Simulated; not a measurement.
# P2F6, a composed functional: a self-consistent calculation at fixed positions

Program: an electronic-structure code (development build), plane waves with its own PAW datasets. The cell is a known structure type with other elements put in, then strained and with its atoms displaced. It was generated, and needn't be a real material.

## Input

Lengths are in Å, energies in eV and positions fractional. Keys for the starting density, mixing and convergence are left out.

```yaml
crystal:
  lattice:
    - [2.302937, 3.423441, -0.079009]
    - [2.265907, -3.39887, 0.10822]
    - [-0.042842, 0.182209, -6.814794]
  atoms:
    - { symbol: P, position: [0.218388, 0.805462, 0.755155] }
    - { symbol: P, position: [0.759939, 0.218199, 0.246547] }
    - { symbol: F, position: [0.617235, 0.706661, 0.746921] }
    - { symbol: F, position: [0.718267, 0.592488, 0.251676] }
    - { symbol: F, position: [0.047937, 0.453537, 0.936672] }
    - { symbol: F, position: [0.063306, 0.426237, 0.578996] }
    - { symbol: F, position: [0.480949, 0.056843, 0.069743] }
    - { symbol: F, position: [0.437837, 0.018546, 0.429946] }
kpoints:
  mp_grid: { grid: [3, 3, 2], shift: [0, 0, 0] }
magnetization:
  spin_polarized: false
scf:
  occupations: { method: fermi_dirac }
hamiltonian:
  pseudopotentials: { kind: paw }
  xc: { preset: r2scan0, exx: 0.239 }
basis:
  ecutwfc: 500
```

## Result

The hybrid ran on the mesh above. Its free energy and density were then corrected to a 5×5×3 mesh, by adding the change that an r2SCAN run showed between the two meshes.

- Free energy: -6373.1626 eV per cell, -796.6453 eV per atom (its zero depends on the PAW datasets)
- Valence electrons: 52
- k-points at the start of the run: 10
- Spin: not polarised

Electrons near each atom are the smooth valence density's integral over a sphere (radii in Å: P 1.39, F 0.96). The spheres may overlap, only waves up to 11 Å⁻¹ are summed, and the values aren't ionic charges.

| Atom | Electrons |
|---|---|
| P 1 | 4.61 |
| P 2 | 6.54 |
| F 3 | 6.73 |
| F 4 | 6.85 |
| F 5 | 6.73 |
| F 6 | 6.72 |
| F 7 | 6.84 |
| F 8 | 6.76 |

Long-wave Fourier components of the smooth valence density, as its integral over the cell times exp(-iG·r), in electrons:

| h k l | d, Å | Re | Im |
|---|---|---|---|
| 0 0 1 | 6.807 | 0.26 | 0.07 |
| 1 0 0 | 3.815 | -5.15 | 2.81 |
| 0 1 0 | 3.775 | -4.96 | 1.56 |
| 1 -1 0 | 3.407 | -13.0 | 0.84 |
| 0 0 2 | 3.403 | -0.71 | -0.72 |
| 0 1 -1 | 3.360 | 4.31 | 5.19 |
| 1 0 1 | 3.356 | 5.94 | 7.86 |
| 1 0 -1 | 3.300 | -5.46 | -4.64 |
| 0 1 1 | 3.245 | -5.59 | -6.29 |
| 1 -1 1 | 3.115 | -12.3 | 0.93 |
| 1 -1 -1 | 2.983 | 9.48 | -2.38 |
| 0 1 -2 | 2.581 | 6.84 | -11.5 |
| 1 0 2 | 2.564 | 4.47 | -11.9 |
| 1 0 -2 | 2.515 | 3.25 | -11.6 |

This state isn't known to be the ground state.
